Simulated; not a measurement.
# PtCu3, r2SCAN: a self-consistent calculation at fixed positions

Program: an electronic-structure code (development build), plane waves with its own PAW datasets. The cell is a slab in vacuum. It was generated, and needn't be a real material.

## Input

Lengths are in Å, energies in eV and positions fractional. Keys for the starting density, mixing and convergence are left out.

```yaml
crystal:
  lattice:
    - [3.82161, 0.0, 0.0]
    - [0.091097, 3.742417, 0.0]
    - [0.0, 0.0, 16.565561]
  atoms:
    - { symbol: Pt, position: [0.961419, 0.931851, 0.055709], spin: 0.0 }
    - { symbol: Cu, position: [0.025118, 0.479624, 0.160756], spin: 1.0 }
    - { symbol: Cu, position: [0.406852, 0.013244, 0.179182], spin: 1.0 }
    - { symbol: Cu, position: [0.509979, 0.531673, 0.051659], spin: 1.0 }
kpoints:
  mp_grid: { grid: [5, 5, 1], shift: [0.5, 0.0, 0.0] }
magnetization:
  spin_polarized: true
scf:
  occupations: { method: fermi_dirac }
hamiltonian:
  pseudopotentials: { kind: paw }
  xc: r2scan
basis:
  ecutwfc: 500
```

## Result

- Free energy: -32426.7813 eV per cell, -8106.6953 eV per atom (its zero depends on the PAW datasets)
- Energy extrapolated to zero smearing: -32426.7401 eV per cell
- Valence electrons: 75
- k-points at the start of the run: 13
- Spin: collinear, with every site's spin moment under 0.01 μB

Electrons near each atom are the smooth valence density's integral over a sphere (radii in Å: Pt 1.40, Cu 1.40). The spheres may overlap, only waves up to 11 Å⁻¹ are summed, and the values aren't ionic charges.

| Atom | Electrons |
|---|---|
| Pt 1 | 16.98 |
| Cu 2 | 18.59 |
| Cu 3 | 18.32 |
| Cu 4 | 18.57 |

Long-wave Fourier components of the smooth valence density, as its integral over the cell times exp(-iG·r), in electrons:

| h k l | d, Å | Re | Im |
|---|---|---|---|
| 0 0 1 | 16.566 | 52.5 | -44.9 |
| 0 0 2 | 8.283 | 7.97 | -52.4 |
| 0 0 3 | 5.522 | -16.8 | -25.7 |
| 0 0 4 | 4.141 | -7.05 | -0.49 |
| 1 0 0 | 3.821 | -0.71 | -7.23 |
| 0 1 0 | 3.742 | -3.72 | 5.19 |
| 1 0 1 | 3.723 | -9.25 | -1.89 |
| 1 0 -1 | 3.723 | 8.08 | -0.64 |
| 0 1 1 | 3.650 | -5.37 | 6.33 |
| 0 1 -1 | 3.650 | -5.22 | 6.30 |
| 1 0 2 | 3.469 | -8.10 | 7.38 |
| 1 0 -2 | 3.469 | 4.64 | 11.6 |
| 0 1 2 | 3.410 | -4.24 | 11.8 |
| 0 1 -2 | 3.410 | -8.93 | 4.17 |

This state isn't known to be the ground state.
